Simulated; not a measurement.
# Pd2B2Lu, r2SCAN: a self-consistent calculation at fixed positions

Program: an electronic-structure code (development build), plane waves with its own PAW datasets. The cell is a known structure type with other elements put in, then strained and with its atoms displaced. It was generated, and needn't be a real material.

## Input

Lengths are in Å, energies in eV and positions fractional. Keys for the starting density, mixing and convergence are left out.

```yaml
crystal:
  lattice:
    - [0.005109, 3.660935, 0.00331]
    - [3.672805, 0.005109, -0.000271]
    - [1.839283, 1.829035, -4.412145]
  atoms:
    - { symbol: Pd, position: [0.730901, 0.256795, 0.491941] }
    - { symbol: Pd, position: [0.234195, 0.748552, 0.511172] }
    - { symbol: B, position: [0.386781, 0.386504, 0.243529] }
    - { symbol: B, position: [0.62343, 0.610767, 0.744783] }
    - { symbol: Lu, position: [0.995873, 0.993465, 0.000727] }
kpoints:
  mp_grid: { grid: [5, 5, 4], shift: [0.5, 0.5, 0.5] }
magnetization:
  spin_polarized: false
scf:
  occupations: { method: fermi_dirac }
  lower_state_search: "off"
hamiltonian:
  pseudopotentials: { kind: paw }
  xc: r2scan
basis:
  ecutwfc: 500
```

## Result

- Free energy: -29029.4002 eV per cell, -5805.8800 eV per atom (its zero depends on the PAW datasets)
- Energy extrapolated to zero smearing: -29029.3587 eV per cell
- Valence electrons: 67
- k-points at the start of the run: 50
- Spin: not polarised

Electrons near each atom are the smooth valence density's integral over a sphere (radii in Å: Pd 1.40, B 1.15, Lu 1.40). The spheres may overlap, only waves up to 11 Å⁻¹ are summed, and the values aren't ionic charges.

| Atom | Electrons |
|---|---|
| Pd 1 | 18.14 |
| Pd 2 | 18.13 |
| B 3 | 3.01 |
| B 4 | 3.07 |
| Lu 5 | 23.08 |

Long-wave Fourier components of the smooth valence density, as its integral over the cell times exp(-iG·r), in electrons:

| h k l | d, Å | Re | Im |
|---|---|---|---|
| 0 0 1 | 4.414 | -8.39 | 0.19 |
| 0 1 1 | 3.391 | 15.4 | 0.60 |
| 0 1 0 | 3.391 | 15.2 | 0.75 |
| 1 0 0 | 3.384 | 15.7 | 0.52 |
| 1 0 1 | 3.380 | 17.9 | 0.56 |
| 1 1 1 | 2.596 | -2.67 | -0.70 |
| 1 -1 0 | 2.589 | -2.53 | -2.92 |
| 0 1 2 | 2.296 | 17.1 | 0.49 |
| 0 1 -1 | 2.296 | 16.7 | 0.61 |
| 1 0 -1 | 2.296 | 14.4 | 0.26 |
| 1 0 2 | 2.291 | 13.0 | 0.07 |
| 1 1 0 | 2.239 | 31.3 | 2.53 |
| 1 1 2 | 2.237 | 30.8 | 2.06 |
| 1 -1 -1 | 2.235 | 30.9 | 2.21 |

This state isn't known to be the ground state.
